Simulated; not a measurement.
# I, PBE: a self-consistent calculation at fixed positions

Program: an electronic-structure code (development build), plane waves with its own PAW datasets. The system is an isolated atom, molecule or cluster in a periodic box.

## Input

Lengths are in Å, energies in eV and positions fractional. Keys for the starting density, mixing and convergence are left out.

```yaml
crystal:
  lattice:
    - [7.979643, 0.0, 0.0]
    - [0.0, 7.598789, 0.0]
    - [0.0, 0.0, 6.943264]
  atoms:
    - { symbol: I, position: [0.074052, 0.841485, 0.489735] }
kpoints:
  mp_grid: { grid: [1, 1, 1], shift: [0.0, 0.0, 0.0] }
magnetization:
  spin_polarized: false
scf:
  occupations: { method: fermi_dirac }
  lower_state_search: "off"
hamiltonian:
  pseudopotentials: { kind: paw }
  xc: pbe
basis:
  ecutwfc: 420
```

## Result

- Free energy: -7511.6376 eV per cell, -7511.6376 eV per atom (its zero depends on the PAW datasets)
- Energy extrapolated to zero smearing: -7511.5024 eV per cell
- Valence electrons: 17
- k-points at the start of the run: 1
- Spin: not polarised

Electrons near each atom are the smooth valence density's integral over a sphere (radii in Å: I 1.40). The spheres may overlap, only waves up to 11 Å⁻¹ are summed, and the values aren't ionic charges.

| Atom | Electrons |
|---|---|
| I 1 | 14.89 |

Long-wave Fourier components of the smooth valence density, as its integral over the cell times exp(-iG·r), in electrons:

| h k l | d, Å | Re | Im |
|---|---|---|---|
| 1 0 0 | 7.980 | 13.9 | -6.98 |
| 0 1 0 | 7.599 | 8.38 | 12.9 |
| 0 0 1 | 6.943 | -15.1 | -0.98 |
| 1 1 0 | 5.503 | 12.2 | 7.19 |
| 1 -1 0 | 5.503 | 1.55 | -14.1 |
| 1 0 1 | 5.238 | -12.9 | 5.45 |
| 1 0 -1 | 5.238 | -12.0 | 7.06 |
| 0 1 1 | 5.126 | -6.77 | -12.1 |
| 0 1 -1 | 5.126 | -8.26 | -11.1 |
| 1 1 1 | 4.313 | -10.6 | -7.20 |
| 1 1 -1 | 4.313 | -11.5 | -5.77 |
| 1 -1 1 | 4.313 | -2.22 | 12.6 |
| 1 -1 -1 | 4.313 | -0.58 | 12.8 |
| 2 0 0 | 3.990 | 7.35 | -9.87 |

This state isn't known to be the ground state.
